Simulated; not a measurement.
# PbCoTeO6, a composed functional: a self-consistent calculation at fixed positions

Program: an electronic-structure code (development build), plane waves with its own PAW datasets. The cell is a crystal's, with a point defect. It was generated, and needn't be a real material.

## Input

Lengths are in Å, energies in eV and positions fractional. Keys for the starting density, mixing and convergence are left out.

```yaml
crystal:
  lattice:
    - [-2.827903, 2.862083, 4.029666]
    - [2.868793, -2.831506, 4.03696]
    - [2.825832, 2.829435, -4.008038]
  atoms:
    - { symbol: Pb, position: [0.755134, 0.242355, 0.520106] }
    - { symbol: Co, position: [0.024291, 0.024756, 0.003236] }
    - { symbol: Te, position: [0.492838, 0.494643, 0.005188] }
    - { symbol: O, position: [0.261508, 0.273063, 0.534526] }
    - { symbol: O, position: [0.261057, 0.693277, 0.946959] }
    - { symbol: O, position: [0.77474, 0.762729, 0.475815] }
    - { symbol: O, position: [0.776048, 0.232132, 0.93886] }
    - { symbol: O, position: [0.244909, 0.270087, 0.999321] }
    - { symbol: O, position: [0.727423, 0.794908, 0.039957] }
kpoints:
  mp_grid: { grid: [4, 4, 5], shift: [0.5, 0.0, 0.5] }
magnetization:
  spin_polarized: false
scf:
  occupations: { method: fermi_dirac, width: 0.0488 }
  lower_state_search: "off"
hamiltonian:
  pseudopotentials: { kind: paw }
  xc: { exchange: r2scan, correlation: pbe }
basis:
  ecutwfc: 500
```

## Result

- Free energy: -27445.1045 eV per cell, -3049.4561 eV per atom (its zero depends on the PAW datasets)
- Energy extrapolated to zero smearing: -27445.0625 eV per cell
- Valence electrons: 83
- k-points at the start of the run: 40
- Spin: not polarised

Electrons near each atom are the smooth valence density's integral over a sphere (radii in Å: Pb 1.40, Co 1.39, Te 1.40, O 0.95). The spheres may overlap, only waves up to 11 Å⁻¹ are summed, and the values aren't ionic charges.

| Atom | Electrons |
|---|---|
| Pb 1 | 11.73 |
| Co 2 | 16.53 |
| Te 3 | 15.31 |
| O 4 | 5.70 |
| O 5 | 5.82 |
| O 6 | 5.68 |
| O 7 | 5.62 |
| O 8 | 5.78 |
| O 9 | 5.56 |

Long-wave Fourier components of the smooth valence density, as its integral over the cell times exp(-iG·r), in electrons:

| h k l | d, Å | Re | Im |
|---|---|---|---|
| 0 1 0 | 4.674 | 1.96 | -13.2 |
| 1 0 0 | 4.667 | 3.01 | 7.19 |
| 0 1 -1 | 4.634 | -3.09 | 7.62 |
| 1 0 -1 | 4.630 | -0.30 | -13.5 |
| 1 1 -1 | 4.033 | 24.4 | -8.46 |
| 1 -1 0 | 4.027 | 25.9 | 7.42 |
| 0 0 1 | 4.024 | 25.2 | 3.24 |
| 1 1 0 | 2.867 | 18.6 | 1.16 |
| 0 2 -1 | 2.852 | 18.9 | -1.25 |
| 1 -1 -1 | 2.847 | 20.4 | 9.83 |
| 2 0 -1 | 2.847 | 20.2 | -1.07 |
| 1 -1 1 | 2.846 | 18.9 | -0.09 |
| 1 1 -2 | 2.831 | 17.6 | -4.67 |
| 1 2 -1 | 2.441 | 0.37 | -0.23 |

This state isn't known to be the ground state.
